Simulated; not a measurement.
# Ag2Yb2, PBE: a self-consistent calculation at fixed positions

Program: an electronic-structure code (development build), plane waves with its own PAW datasets. The cell is strained, with displaced atoms. It was generated, and needn't be a real material.

## Input

Lengths are in Å, energies in eV and positions fractional. Keys for the starting density, mixing and convergence are left out.

```yaml
crystal:
  lattice:
    - [7.557571, 0.130153, -0.11168]
    - [0.065076, 3.675205, -0.005396]
    - [-0.05584, -0.005396, 3.692217]
  atoms:
    - { symbol: Ag, position: [0.96987, 0.018063, 0.970728] }
    - { symbol: Ag, position: [0.463726, 0.999328, 0.045239] }
    - { symbol: Yb, position: [0.224408, 0.485469, 0.482277], spin: 1, spin_axis: [0.70031, -0.6773, 0.22547] }
    - { symbol: Yb, position: [0.714234, 0.424511, 0.551648], spin: 1, spin_axis: [0.63317, -0.05889, -0.77177] }
kpoints:
  mp_grid: { grid: [3, 5, 5], shift: [0.5, 0.5, 0.0] }
magnetization:
  noncollinear: true
  spin_orbit: false
scf:
  occupations: { method: fermi_dirac }
hamiltonian:
  pseudopotentials: { kind: paw }
  xc: pbe
basis:
  ecutwfc: 420
```

## Result

- Free energy: -42772.3326 eV per cell, -10693.0831 eV per atom (its zero depends on the PAW datasets)
- Energy extrapolated to zero smearing: -42772.2116 eV per cell
- Valence electrons: 86
- k-points at the start of the run: 38
- Spin: spinor wavefunctions, with every site's spin moment under 0.01 μB

Electrons near each atom are the smooth valence density's integral over a sphere (radii in Å: Ag 1.40, Yb 1.40). The spheres may overlap, only waves up to 11 Å⁻¹ are summed, and the values aren't ionic charges.

| Atom | Electrons |
|---|---|
| Ag 1 | 18.05 |
| Ag 2 | 18.06 |
| Yb 3 | 21.98 |
| Yb 4 | 22.00 |

Long-wave Fourier components of the smooth valence density, as its integral over the cell times exp(-iG·r), in electrons:

| h k l | d, Å | Re | Im |
|---|---|---|---|
| 1 0 0 | 7.551 | -1.26 | -0.94 |
| 2 0 0 | 3.776 | -7.52 | -2.04 |
| 0 0 1 | 3.691 | -7.50 | 2.39 |
| 0 1 0 | 3.674 | -5.74 | -11.6 |
| 1 0 -1 | 3.356 | 10.0 | -4.08 |
| 1 1 0 | 3.350 | 7.19 | 1.44 |
| 1 0 1 | 3.278 | -7.24 | 5.14 |
| 1 -1 0 | 3.259 | -5.71 | 1.52 |
| 2 1 0 | 2.680 | 44.7 | 26.5 |
| 2 0 -1 | 2.680 | 45.7 | 23.9 |
| 0 1 -1 | 2.607 | 47.0 | 10.4 |
| 0 1 1 | 2.601 | 51.5 | 2.94 |
| 2 0 1 | 2.601 | 49.0 | 16.1 |
| 2 -1 0 | 2.588 | 49.3 | 13.2 |

This state isn't known to be the ground state.
